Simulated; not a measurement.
# Cs8Sb8O15, a composed functional: a self-consistent calculation at fixed positions

Program: an electronic-structure code (development build), plane waves with its own PAW datasets. The cell is a crystal's, with a point defect. It was generated, and needn't be a real material.

## Input

Lengths are in Å, energies in eV and positions fractional. Keys for the starting density, mixing and convergence are left out.

```yaml
crystal:
  lattice:
    - [9.425473, 5.155686, 4.644173]
    - [1.041006, -5.117495, 4.779113]
    - [7.216569, -5.050479, -4.854699]
  atoms:
    - { symbol: Cs, position: [0.32192, 0.47632, 0.548126] }
    - { symbol: Cs, position: [0.323121, 0.966328, 0.058574] }
    - { symbol: Cs, position: [0.82216, 0.973127, 0.551837] }
    - { symbol: Cs, position: [0.821989, 0.481004, 0.052228] }
    - { symbol: Cs, position: [0.181679, 0.51775, 0.950097] }
    - { symbol: Cs, position: [0.179977, 0.02479, 0.44454] }
    - { symbol: Cs, position: [0.679048, 0.019225, 0.946929] }
    - { symbol: Cs, position: [0.678262, 0.523503, 0.445133] }
    - { symbol: Sb, position: [0.037958, 0.540299, 0.337407] }
    - { symbol: Sb, position: [0.040817, 0.043443, 0.832438] }
    - { symbol: Sb, position: [0.536137, 0.052037, 0.338637] }
    - { symbol: Sb, position: [0.541094, 0.536635, 0.831808] }
    - { symbol: Sb, position: [0.458408, 0.455638, 0.167185] }
    - { symbol: Sb, position: [0.46341, 0.956703, 0.667002] }
    - { symbol: Sb, position: [0.962499, 0.946366, 0.170149] }
    - { symbol: Sb, position: [0.962688, 0.442629, 0.668441] }
    - { symbol: O, position: [0.396027, 0.197378, 0.28334] }
    - { symbol: O, position: [0.395964, 0.689986, 0.788971] }
    - { symbol: O, position: [0.899487, 0.691614, 0.283224] }
    - { symbol: O, position: [0.898709, 0.19234, 0.786118] }
    - { symbol: O, position: [0.067619, 0.645451, 0.508627] }
    - { symbol: O, position: [0.064971, 0.147416, 0.005] }
    - { symbol: O, position: [0.5639, 0.651879, 0.999029] }
    - { symbol: O, position: [0.112311, 0.811556, 0.208442] }
    - { symbol: O, position: [0.10405, 0.305379, 0.711169] }
    - { symbol: O, position: [0.604258, 0.307906, 0.217301] }
    - { symbol: O, position: [0.603483, 0.809997, 0.712035] }
    - { symbol: O, position: [0.435377, 0.34894, 0.997237] }
    - { symbol: O, position: [0.437374, 0.855446, 0.487812] }
    - { symbol: O, position: [0.936733, 0.858399, 0.985568] }
    - { symbol: O, position: [0.939209, 0.348679, 0.4997] }
kpoints:
  mp_grid: { grid: [2, 3, 2], shift: [0.0, 0.0, 0.5] }
magnetization:
  spin_polarized: false
scf:
  occupations: { method: fermi_dirac }
  lower_state_search: "off"
hamiltonian:
  pseudopotentials: { kind: paw }
  xc:
    exchange: { pbe: { weight: 1.0, kappa: 0.858, mu: 0.1436 } }
    correlation: pbe
basis:
  ecutwfc: 420
```

## Result

- Free energy: -104537.1702 eV per cell, -3372.1668 eV per atom (its zero depends on the PAW datasets)
- Energy extrapolated to zero smearing: -104537.1667 eV per cell
- Valence electrons: 282
- k-points at the start of the run: 6
- Spin: not polarised

Electrons near each atom are the smooth valence density's integral over a sphere (radii in Å: Cs 1.40, Sb 1.40, O 0.95). The spheres may overlap, only waves up to 11 Å⁻¹ are summed, and the values aren't ionic charges.

| Atom | Electrons |
|---|---|
| Cs 1 | 6.69 |
| Cs 2 | 6.70 |
| Cs 3 | 6.69 |
| Cs 4 | 6.69 |
| Cs 5 | 6.69 |
| Cs 6 | 6.69 |
| Cs 7 | 6.69 |
| Cs 8 | 6.69 |
| Sb 9 | 13.25 |
| Sb 10 | 13.33 |
| Sb 11 | 13.25 |
| Sb 12 | 13.24 |
| Sb 13 | 13.27 |
| Sb 14 | 13.22 |
| Sb 15 | 13.25 |
| Sb 16 | 13.49 |
| O 17 | 5.67 |
| O 18 | 5.62 |
| O 19 | 5.68 |
| O 20 | 5.68 |
| O 21 | 5.60 |
| O 22 | 5.60 |
| O 23 | 5.60 |
| O 24 | 5.62 |
| O 25 | 5.69 |
| O 26 | 5.63 |
| O 27 | 5.65 |
| O 28 | 5.61 |
| O 29 | 5.60 |
| O 30 | 5.61 |
| O 31 | 5.66 |

Long-wave Fourier components of the smooth valence density, as the integral over the cell of the density times exp(-iG·r), in electrons:

| h k l | d, Å | Re | Im |
|---|---|---|---|
| 1 0 0 | 11.532 | 5.11 | -3.56 |
| 0 0 1 | 9.831 | 5.06 | -0.18 |
| 1 0 1 | 8.140 | -6.64 | 3.19 |
| 0 1 0 | 6.999 | -3.17 | 2.92 |
| 1 0 -1 | 6.960 | -3.59 | 0.83 |
| 1 1 0 | 6.108 | 1.27 | -5.29 |
| 0 1 1 | 6.100 | 3.95 | -2.31 |
| 1 -1 0 | 5.867 | 5.18 | 2.93 |
| 2 0 0 | 5.766 | 95.8 | 3.19 |
| 1 1 1 | 5.726 | 96.7 | 5.52 |
| 0 1 -1 | 5.373 | 2.01 | -2.80 |
| 2 0 1 | 5.355 | 3.90 | -1.96 |
| 1 -1 -1 | 5.110 | 111 | -4.31 |
| 1 -1 1 | 4.968 | -3.26 | -3.05 |

This state isn't known to be the ground state.
